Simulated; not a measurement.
# PrPb, r2SCAN0: a self-consistent calculation at fixed positions

Program: an electronic-structure code (development build), plane waves with its own PAW datasets. The cell is a known structure type with other elements put in, at an estimated volume. It was generated, and needn't be a real material.

## Input

Lengths are in Å, energies in eV and positions fractional. Keys for the starting density, mixing and convergence are left out.

```yaml
crystal:
  lattice:
    - [0.0, 3.139777, 3.139777]
    - [3.139777, 0.0, 3.139777]
    - [3.139777, 3.139777, 0.0]
  atoms:
    - { symbol: Pr, position: [0.0, 0.0, 0.0] }
    - { symbol: Pb, position: [0.5, 0.5, 0.5] }
kpoints:
  mp_grid: { grid: [3, 3, 3], shift: [0, 0, 0] }
magnetization:
  spin_polarized: false
scf:
  occupations: { method: fermi_dirac }
hamiltonian:
  pseudopotentials: { kind: paw }
  xc: r2scan0
basis:
  ecutwfc: 500
```

## Result

The hybrid ran on the mesh above. Its free energy and density were then corrected to a 5×5×5 mesh, by adding the change that an r2SCAN run showed between the two meshes.

- Free energy: -18865.0837 eV per cell, -9432.5419 eV per atom (its zero depends on the PAW datasets)
- Valence electrons: 27
- Spin: not polarised

Electrons near each atom are the smooth valence density's integral over a sphere (radii in Å: Pr 1.40, Pb 1.40). The spheres may overlap, only waves up to 11 Å⁻¹ are summed, and the values aren't ionic charges.

| Atom | Electrons |
|---|---|
| Pr 1 | 10.37 |
| Pb 2 | 12.29 |

Long-wave Fourier components of the smooth valence density, as its integral over the cell times exp(-iG·r), in electrons:

| h k l | d, Å | Re | Im |
|---|---|---|---|
| 0 0 1 | 3.626 | -2.01 | 0.00 |
| 0 1 0 | 3.626 | -2.02 | 0.00 |
| 1 0 0 | 3.626 | -2.02 | 0.00 |
| 1 1 1 | 3.626 | -2.01 | 0.00 |
| 0 1 1 | 3.140 | 13.7 | 0.00 |
| 1 0 1 | 3.140 | 13.7 | 0.00 |
| 1 1 0 | 3.140 | 13.7 | 0.00 |
| 0 1 -1 | 2.220 | 8.21 | 0.00 |
| 1 0 -1 | 2.220 | 8.21 | 0.00 |
| 1 1 2 | 2.220 | 8.18 | 0.00 |
| 1 2 1 | 2.220 | 8.21 | 0.00 |
| 1 -1 0 | 2.220 | 8.26 | 0.00 |
| 2 1 1 | 2.220 | 8.21 | 0.00 |
| 1 1 -1 | 1.893 | -1.73 | 0.00 |

This state isn't known to be the ground state.
